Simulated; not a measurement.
# Ba2Te2, r2SCAN: a self-consistent calculation at fixed positions

Program: an electronic-structure code (development build), plane waves with its own PAW datasets. The cell is a known structure type with other elements put in, at an estimated volume, with no exact symmetry. It was generated, and needn't be a real material.

## Input

Lengths are in Å, energies in eV and positions fractional. Keys for the starting density, mixing and convergence are left out.

```yaml
crystal:
  lattice:
    - [-3.38832245, 6.80881227, 3.44282507]
    - [3.36594985, 0.00280023, 3.41485099]
    - [3.34381043, 3.36967979, 0.02493965]
  atoms:
    - { symbol: Ba, position: [0.00582, 0.011825, 0.98744] }
    - { symbol: Ba, position: [0.497862, 0.488951, 0.997282] }
    - { symbol: Te, position: [0.247749, 0.749935, 0.490544] }
    - { symbol: Te, position: [0.758574, 0.269222, 0.500493] }
kpoints:
  mp_grid: { grid: [3, 5, 5], shift: [0.5, 0.0, 0.5] }
magnetization:
  spin_polarized: false
scf:
  occupations: { method: cold, width: 0.2512 }
  lower_state_search: "off"
hamiltonian:
  pseudopotentials: { kind: paw }
  xc: r2scan
basis:
  ecutwfc: 500
```

## Result

- Free energy: -25926.6903 eV per cell, -6481.6726 eV per atom (its zero depends on the PAW datasets)
- Energy extrapolated to zero smearing: -25926.6903 eV per cell
- Valence electrons: 52
- k-points at the start of the run: 38
- Spin: not polarised

Electrons near each atom are the smooth valence density's integral over a sphere (radii in Å: Ba 1.40, Te 1.40). The spheres may overlap, only waves up to 11 Å⁻¹ are summed, and the values aren't ionic charges.

| Atom | Electrons |
|---|---|
| Ba 1 | 7.39 |
| Ba 2 | 7.37 |
| Te 3 | 14.29 |
| Te 4 | 14.27 |

Long-wave Fourier components of the smooth valence density, as its integral over the cell times exp(-iG·r), in electrons:

| h k l | d, Å | Re | Im |
|---|---|---|---|
| 1 0 0 | 7.865 | 1.01 | -0.42 |
| 0 1 0 | 4.098 | -1.44 | -0.67 |
| 1 0 1 | 4.059 | -1.55 | 0.05 |
| 0 1 1 | 4.058 | 2.21 | -0.50 |
| 2 0 0 | 3.932 | -13.0 | 0.69 |
| 1 1 1 | 3.915 | -12.9 | 1.54 |
| 1 -1 0 | 3.911 | -13.0 | -1.03 |
| 0 0 1 | 3.877 | -13.0 | -0.17 |
| 1 1 0 | 3.409 | 29.3 | -1.80 |
| 2 0 1 | 3.386 | 29.2 | -0.04 |
| 1 -1 -1 | 3.360 | 29.0 | -0.21 |
| 2 1 1 | 3.130 | -3.08 | -0.45 |
| 2 -1 0 | 3.108 | -0.13 | 0.16 |
| 1 0 -1 | 3.091 | -0.07 | -0.40 |

This state isn't known to be the ground state.
